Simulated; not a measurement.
# As2FeH4Cl2, PBE: a self-consistent calculation at fixed positions

Program: an electronic-structure code (development build), plane waves with its own PAW datasets. The cell is a known structure type with other elements put in, at an estimated volume. It was generated, and needn't be a real material.

## Input

Lengths are in Å, energies in eV and positions fractional. Keys for the starting density, mixing and convergence are left out.

```yaml
crystal:
  lattice:
    - [3.880572, 4.496111, 0.0]
    - [3.880572, -4.496111, 0.0]
    - [0.54966, 0.0, -3.814404]
  atoms:
    - { symbol: As, position: [0.2419, 0.7581, 0.0] }
    - { symbol: As, position: [0.7581, 0.2419, 0.0] }
    - { symbol: Fe, position: [0.0, 0.0, 0.0] }
    - { symbol: H, position: [0.3866, 0.7704, 0.8558] }
    - { symbol: H, position: [0.2296, 0.6134, 0.1442] }
    - { symbol: H, position: [0.6134, 0.2296, 0.1442] }
    - { symbol: H, position: [0.7704, 0.3866, 0.8558] }
    - { symbol: Cl, position: [0.2381, 0.2381, 0.4396] }
    - { symbol: Cl, position: [0.7619, 0.7619, 0.5604] }
kpoints:
  mp_grid: { grid: [3, 3, 5], shift: [0.5, 0.5, 0.5] }
magnetization:
  spin_polarized: false
scf:
  occupations: { method: cold, width: 0.0575 }
  lower_state_search: "off"
hamiltonian:
  pseudopotentials: { kind: paw }
  xc: pbe
basis:
  ecutwfc: 420
```

## Result

- Free energy: -16384.9612 eV per cell, -1820.5512 eV per atom (its zero depends on the PAW datasets)
- Energy extrapolated to zero smearing: -16384.9597 eV per cell
- Valence electrons: 64
- k-points at the start of the run: 16
- Spin: not polarised

Electrons near each atom are the smooth valence density's integral over a sphere (radii in Å: As 1.40, Fe 1.40, H 0.66, Cl 1.28). The spheres may overlap, only waves up to 11 Å⁻¹ are summed, and the values aren't ionic charges.

| Atom | Electrons |
|---|---|
| As 1 | 15.51 |
| As 2 | 15.51 |
| Fe 3 | 15.71 |
| H 4 | 1.82 |
| H 5 | 1.82 |
| H 6 | 1.82 |
| H 7 | 1.82 |
| Cl 8 | 6.12 |
| Cl 9 | 6.12 |

Long-wave Fourier components of the smooth valence density, as its integral over the cell times exp(-iG·r), in electrons:

| h k l | d, Å | Re | Im |
|---|---|---|---|
| 0 1 0 | 5.841 | 15.6 | 0.00 |
| 1 0 0 | 5.841 | 15.6 | 0.00 |
| 1 -1 0 | 4.496 | -3.14 | 0.00 |
| 1 1 0 | 3.841 | 28.5 | 0.00 |
| 0 0 1 | 3.814 | 29.1 | 0.00 |
| 0 1 1 | 3.365 | 8.71 | 0.00 |
| 1 0 1 | 3.365 | 8.71 | 0.00 |
| 0 1 -1 | 3.046 | 14.6 | 0.00 |
| 1 0 -1 | 3.046 | 14.6 | 0.00 |
| 1 1 1 | 2.923 | 39.8 | 0.00 |
| 0 2 0 | 2.920 | -16.3 | 0.00 |
| 2 0 0 | 2.920 | -16.3 | 0.00 |
| 1 -1 1 | 2.909 | -16.0 | 0.00 |
| 1 -1 -1 | 2.909 | -16.0 | 0.00 |

This state isn't known to be the ground state.
